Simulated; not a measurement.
# BaGd2CoO5, a composed functional +U: a self-consistent calculation at fixed positions

Program: an electronic-structure code (development build), plane waves with its own PAW datasets. The cell is a slab in vacuum. It was generated, and needn't be a real material.

## Input

Lengths are in Å, energies in eV and positions fractional. Keys for the starting density, mixing and convergence are left out.

```yaml
crystal:
  lattice:
    - [3.792455, 0.0, 0.0]
    - [1.915405, 6.567613, 0.0]
    - [0.0, 0.0, 21.66072211]
  atoms:
    - { symbol: Ba, position: [0.019591, 0.013717, 0.39241536] }
    - { symbol: Gd, position: [0.117472, 0.894601, 0.56441889], spin: 7.0 }
    - { symbol: Gd, position: [0.70804, 0.533585, 0.47285098], spin: 7.0 }
    - { symbol: Co, position: [0.355191, 0.186894, 0.524528], spin: 3.0 }
    - { symbol: O, position: [0.8705, 0.239258, 0.52004715] }
    - { symbol: O, position: [0.338362, 0.362429, 0.43638268] }
    - { symbol: O, position: [0.201015, 0.545057, 0.54277668] }
    - { symbol: O, position: [0.404933, 0.078878, 0.60758464] }
    - { symbol: O, position: [0.545415, 0.864945, 0.50451636] }
kpoints:
  mp_grid: { grid: [5, 3, 1], shift: [0.0, 0.5, 0.0] }
magnetization:
  spin_polarized: true
scf:
  occupations: { method: fermi_dirac, width: 0.0169 }
hamiltonian:
  pseudopotentials: { kind: paw }
  xc: { exchange: { rpw86: 0.81, pbe: 0.19 }, correlation: pbe }
  hubbard:
    projectors: all-electron-ortho-atomic
    sites:
      - { species: Co, l: d, u_eff: 2.4 }
      - { species: Gd, l: f, u_eff: 7.23 }
efield:
  axis: 3
  dipole_correction: true
basis:
  ecutwfc: 420
```

## Result

- Free energy: -32772.6231 eV per cell, -3641.4026 eV per atom (its zero depends on the PAW datasets)
- Energy extrapolated to zero smearing: -32772.6231 eV per cell
- Valence electrons: 93
- k-points at the start of the run: 8
- Spin: collinear
- Total spin moment of the cell: about 16.6 μB

Electrons near each atom are the smooth valence density's integral over a sphere (radii in Å: Ba 1.40, Gd 1.40, Co 1.39, O 0.95). The spheres may overlap, only waves up to 11 Å⁻¹ are summed, and the values aren't ionic charges. The spin moments are the program's own, from other spheres that don't overlap.

| Atom | Electrons | Spin moment, μB |
|---|---|---|
| Ba 1 | 7.29 | 0.03 |
| Gd 2 | 16.04 | 6.71 |
| Gd 3 | 15.87 | 6.81 |
| Co 4 | 17.11 | 1.85 |
| O 5 | 5.75 | 0.03 |
| O 6 | 5.59 | -0.03 |
| O 7 | 5.59 | 0.02 |
| O 8 | 5.61 | -0.04 |
| O 9 | 5.74 | 0.03 |

Long-wave Fourier components of the smooth valence density, as its integral over the cell times exp(-iG·r), in electrons:

| h k l | d, Å | Re | Im |
|---|---|---|---|
| 0 0 1 | 21.661 | -85.9 | 4.52 |
| 0 0 2 | 10.830 | 67.6 | -9.35 |
| 0 0 3 | 7.220 | -44.9 | 13.7 |
| 0 1 0 | 6.568 | 10.4 | -9.43 |
| 0 1 1 | 6.285 | -8.24 | 15.9 |
| 0 1 -1 | 6.285 | -6.20 | 1.98 |
| 0 1 2 | 5.616 | 1.31 | -21.1 |
| 0 1 -2 | 5.616 | -2.42 | 5.63 |
| 0 0 4 | 5.415 | 24.8 | -16.3 |
| 0 1 3 | 4.858 | 6.62 | 24.7 |
| 0 1 -3 | 4.858 | 10.9 | -11.8 |
| 0 0 5 | 4.332 | -11.1 | 16.2 |
| 0 1 4 | 4.178 | -12.1 | -26.4 |
| 0 1 -4 | 4.178 | -14.8 | 14.9 |

This state isn't known to be the ground state.
